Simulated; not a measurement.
# Ge7O16, PBEsol +U: a self-consistent calculation at fixed positions

Program: an electronic-structure code (development build), plane waves with its own PAW datasets. The cell is a crystal's, with a point defect. It was generated, and needn't be a real material.

## Input

Lengths are in Å, energies in eV and positions fractional. Keys for the starting density, mixing and convergence are left out.

```yaml
crystal:
  lattice:
    - [4.44758279, 4.44758279, 0.0]
    - [-4.44758279, 4.44758279, 0.0]
    - [0.0, 0.0, 5.87080928]
  atoms:
    - { symbol: Ge, position: [0.0, 0.0, 0.5] }
    - { symbol: Ge, position: [0.5, 0.5, 0.0] }
    - { symbol: Ge, position: [0.5, 0.5, 0.5] }
    - { symbol: Ge, position: [0.5, 0.0, 0.25] }
    - { symbol: Ge, position: [0.5, 0.0, 0.75] }
    - { symbol: Ge, position: [0.0, 0.5, 0.25] }
    - { symbol: Ge, position: [0.0, 0.5, 0.75] }
    - { symbol: O, position: [0.304, 0.0, 0.0] }
    - { symbol: O, position: [0.304, 0.0, 0.5] }
    - { symbol: O, position: [0.804, 0.5, 0.0] }
    - { symbol: O, position: [0.804, 0.5, 0.5] }
    - { symbol: O, position: [0.696, 0.0, 0.0] }
    - { symbol: O, position: [0.696, 0.0, 0.5] }
    - { symbol: O, position: [0.196, 0.5, 0.0] }
    - { symbol: O, position: [0.196, 0.5, 0.5] }
    - { symbol: O, position: [0.5, 0.696, 0.25] }
    - { symbol: O, position: [0.5, 0.696, 0.75] }
    - { symbol: O, position: [0.0, 0.196, 0.25], spin: 1.0 }
    - { symbol: O, position: [0.0, 0.196, 0.75], spin: 1.0 }
    - { symbol: O, position: [0.5, 0.304, 0.25] }
    - { symbol: O, position: [0.5, 0.304, 0.75] }
    - { symbol: O, position: [0.0, 0.804, 0.25] }
    - { symbol: O, position: [0.0, 0.804, 0.75] }
kpoints:
  mp_grid: { grid: [3, 3, 3], shift: [0.5, 0.5, 0.5] }
magnetization:
  spin_polarized: true
scf:
  occupations: { method: fermi_dirac, width: 0.0564 }
hamiltonian:
  pseudopotentials: { kind: paw }
  xc: pbesol
  hubbard:
    projectors: all-electron-ortho-atomic
    sites: [{ species: O, l: p, u_eff: 7.61 }]
basis:
  ecutwfc: 420
total_charge: -2
```

## Result

- Free energy: -38673.7963 eV per cell, -1681.4694 eV per atom (its zero depends on the PAW datasets)
- Energy extrapolated to zero smearing: -38673.7963 eV per cell
- Valence electrons: 196
- k-points at the start of the run: 14 (the crystal's symmetry wasn't imposed)
- Spin: collinear
- Total spin moment of the cell: about 0.0 μB

Electrons near each atom are the smooth valence density's integral over a sphere (radii in Å: Ge 1.40, O 0.95). The spheres may overlap, only waves up to 11 Å⁻¹ are summed, and the values aren't ionic charges. The spin moments are the program's own, from other spheres that don't overlap.

| Atom | Electrons | Spin moment, μB |
|---|---|---|
| Ge 1 | 14.13 | 0.00 |
| Ge 2 | 14.13 | 0.00 |
| Ge 3 | 14.13 | 0.00 |
| Ge 4 | 14.15 | 0.03 |
| Ge 5 | 14.11 | 0.02 |
| Ge 6 | 14.13 | 0.00 |
| Ge 7 | 14.15 | 0.00 |
| O 8 | 5.60 | -0.50 |
| O 9 | 5.88 | 0.01 |
| O 10 | 5.87 | 0.00 |
| O 11 | 5.88 | 0.00 |
| O 12 | 5.60 | -0.50 |
| O 13 | 5.88 | 0.01 |
| O 14 | 5.87 | 0.00 |
| O 15 | 5.88 | 0.00 |
| O 16 | 5.88 | 0.01 |
| O 17 | 5.88 | 0.01 |
| O 18 | 5.51 | 0.79 |
| O 19 | 5.76 | -0.02 |
| O 20 | 5.89 | 0.01 |
| O 21 | 5.88 | 0.01 |
| O 22 | 5.76 | -0.02 |
| O 23 | 5.76 | -0.02 |

Long-wave Fourier components of the smooth valence density, as its integral over the cell times exp(-iG·r), in electrons:

| h k l | d, Å | Re | Im |
|---|---|---|---|
| 0 1 0 | 6.290 | -12.2 | 0.32 |
| 1 0 0 | 6.290 | -11.9 | 0.00 |
| 0 0 1 | 5.871 | -12.1 | 0.33 |
| 1 1 0 | 4.448 | -11.1 | 0.34 |
| 1 -1 0 | 4.448 | -11.1 | -0.34 |
| 0 1 1 | 4.292 | -10.6 | 0.09 |
| 0 1 -1 | 4.292 | -11.4 | -0.12 |
| 1 0 1 | 4.292 | -10.9 | 0.36 |
| 1 0 -1 | 4.292 | -10.9 | -0.36 |
| 1 1 1 | 3.545 | -9.80 | 0.08 |
| 1 1 -1 | 3.545 | -10.4 | -0.11 |
| 1 -1 1 | 3.545 | -10.4 | 0.11 |
| 1 -1 -1 | 3.545 | -9.80 | -0.08 |
| 0 2 0 | 3.145 | 75.2 | 0.24 |

This state isn't known to be the ground state.
